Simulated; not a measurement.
# CsO2Cu3, a composed functional: a self-consistent calculation at fixed positions

Program: an electronic-structure code (development build), plane waves with its own PAW datasets. The cell is strained, with displaced atoms. It was generated, and needn't be a real material.

## Input

Lengths are in Å, energies in eV and positions fractional. Keys for the starting density, mixing and convergence are left out.

```yaml
crystal:
  lattice:
    - [2.697867, 4.507862, 0.079508]
    - [-2.728231, 4.525392, 0.023466]
    - [0.058092, 0.061626, 5.481294]
  atoms:
    - { symbol: Cs, position: [0.99294, 0.013372, 0.487372] }
    - { symbol: O, position: [0.335946, 0.328041, 0.168594] }
    - { symbol: O, position: [0.636639, 0.69222, 0.805082] }
    - { symbol: Cu, position: [0.511998, 0.020335, 0.999887], spin: 1.0 }
    - { symbol: Cu, position: [0.520152, 0.506173, 0.019958], spin: 1.0 }
    - { symbol: Cu, position: [0.031092, 0.490657, 0.989548], spin: 1.0 }
kpoints:
  mp_grid: { grid: [2, 2, 2], shift: [0, 0, 0] }
magnetization:
  spin_polarized: true
scf:
  occupations: { method: fermi_dirac }
hamiltonian:
  pseudopotentials: { kind: paw }
  xc: { exchange: pbesol, correlation: pbesol, exx: { coeff: 0.378 } }
basis:
  ecutwfc: 420
```

## Result

The hybrid ran on the mesh above. Its free energy and density were then corrected to a 4×4×4 mesh, by adding the change that a PBEsol run showed between the two meshes.

- Free energy: -26563.9017 eV per cell, -4427.3169 eV per atom (its zero depends on the PAW datasets)
- Valence electrons: 78
- k-points at the start of the run: 8
- Spin: collinear, with every site's spin moment under 0.01 μB

Electrons near each atom are the smooth valence density's integral over a sphere (radii in Å: Cs 1.40, O 0.95, Cu 1.40). The spheres may overlap, only waves up to 11 Å⁻¹ are summed, and the values aren't ionic charges.

| Atom | Electrons |
|---|---|
| Cs 1 | 6.68 |
| O 2 | 5.86 |
| O 3 | 5.67 |
| Cu 4 | 19.47 |
| Cu 5 | 19.35 |
| Cu 6 | 19.01 |

Long-wave Fourier components of the smooth valence density, as the integral over the cell of the density times exp(-iG·r), in electrons:

| h k l | d, Å | Re | Im |
|---|---|---|---|
| 0 0 1 | 5.479 | 50.3 | -1.10 |
| 0 1 0 | 4.665 | -16.0 | -2.62 |
| 1 0 0 | 4.636 | -17.9 | -0.15 |
| 1 1 0 | 4.516 | -16.5 | 2.52 |
| 1 0 1 | 3.592 | -28.9 | 0.88 |
| 0 1 -1 | 3.563 | -13.1 | -3.55 |
| 0 1 1 | 3.541 | -29.2 | -1.55 |
| 1 1 1 | 3.524 | -14.0 | 0.23 |
| 1 0 -1 | 3.489 | -14.9 | -2.62 |
| 1 1 -1 | 3.446 | -28.2 | 6.63 |
| 0 0 2 | 2.740 | 38.3 | -2.17 |
| 1 -1 0 | 2.713 | -3.11 | 3.08 |
| 1 2 0 | 2.640 | -2.45 | 5.59 |
| 2 1 0 | 2.625 | -2.75 | 5.55 |

This state isn't known to be the ground state.
